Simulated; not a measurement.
# BaTe, PBE: a self-consistent calculation at fixed positions

Program: an electronic-structure code (development build), plane waves with its own PAW datasets. The cell is strained, with displaced atoms. It was generated, and needn't be a real material.

## Input

Lengths are in Å, energies in eV and positions fractional. Keys for the starting density, mixing and convergence are left out.

```yaml
crystal:
  lattice:
    - [0.027166, 3.534651, 3.557583]
    - [3.589886, -0.005788, 3.590537]
    - [3.579561, 3.55728, 0.004537]
  atoms:
    - { symbol: Ba, position: [0.039626, 0.979248, 0.982994] }
    - { symbol: Te, position: [0.439246, 0.53077, 0.548368] }
kpoints:
  mp_grid: { grid: [5, 4, 5], shift: [0.0, 0.5, 0.0] }
magnetization:
  spin_polarized: false
scf:
  occupations: { method: cold, width: 0.1679 }
  lower_state_search: "off"
hamiltonian:
  pseudopotentials: { kind: paw }
  xc: pbe
basis:
  ecutwfc: 420
```

## Result

- Free energy: -12932.9263 eV per cell, -6466.4632 eV per atom (its zero depends on the PAW datasets)
- Energy extrapolated to zero smearing: -12932.9263 eV per cell
- Valence electrons: 26
- k-points at the start of the run: 50
- Spin: not polarised

Electrons near each atom are the smooth valence density's integral over a sphere (radii in Å: Ba 1.40, Te 1.40). The spheres may overlap, only waves up to 11 Å⁻¹ are summed, and the values aren't ionic charges.

| Atom | Electrons |
|---|---|
| Ba 1 | 7.35 |
| Te 2 | 14.20 |

Long-wave Fourier components of the smooth valence density, as its integral over the cell times exp(-iG·r), in electrons:

| h k l | d, Å | Re | Im |
|---|---|---|---|
| 0 1 0 | 4.134 | -6.41 | 3.00 |
| 1 1 1 | 4.125 | -6.51 | 1.31 |
| 0 0 1 | 4.118 | -6.06 | 4.14 |
| 1 0 0 | 4.083 | -5.87 | -5.74 |
| 1 1 0 | 3.572 | 15.1 | 1.51 |
| 0 1 1 | 3.571 | 13.9 | -4.16 |
| 1 0 1 | 3.549 | 15.2 | 0.22 |
| 1 2 1 | 2.539 | 9.89 | -2.13 |
| 0 1 -1 | 2.527 | 10.2 | 0.93 |
| 1 1 2 | 2.523 | 9.51 | -2.98 |
| 1 0 -1 | 2.512 | 8.23 | 4.16 |
| 1 -1 0 | 2.511 | 8.71 | 3.41 |
| 2 1 1 | 2.507 | 9.77 | 1.46 |
| 1 2 0 | 2.163 | -5.10 | 0.07 |

This state isn't known to be the ground state.
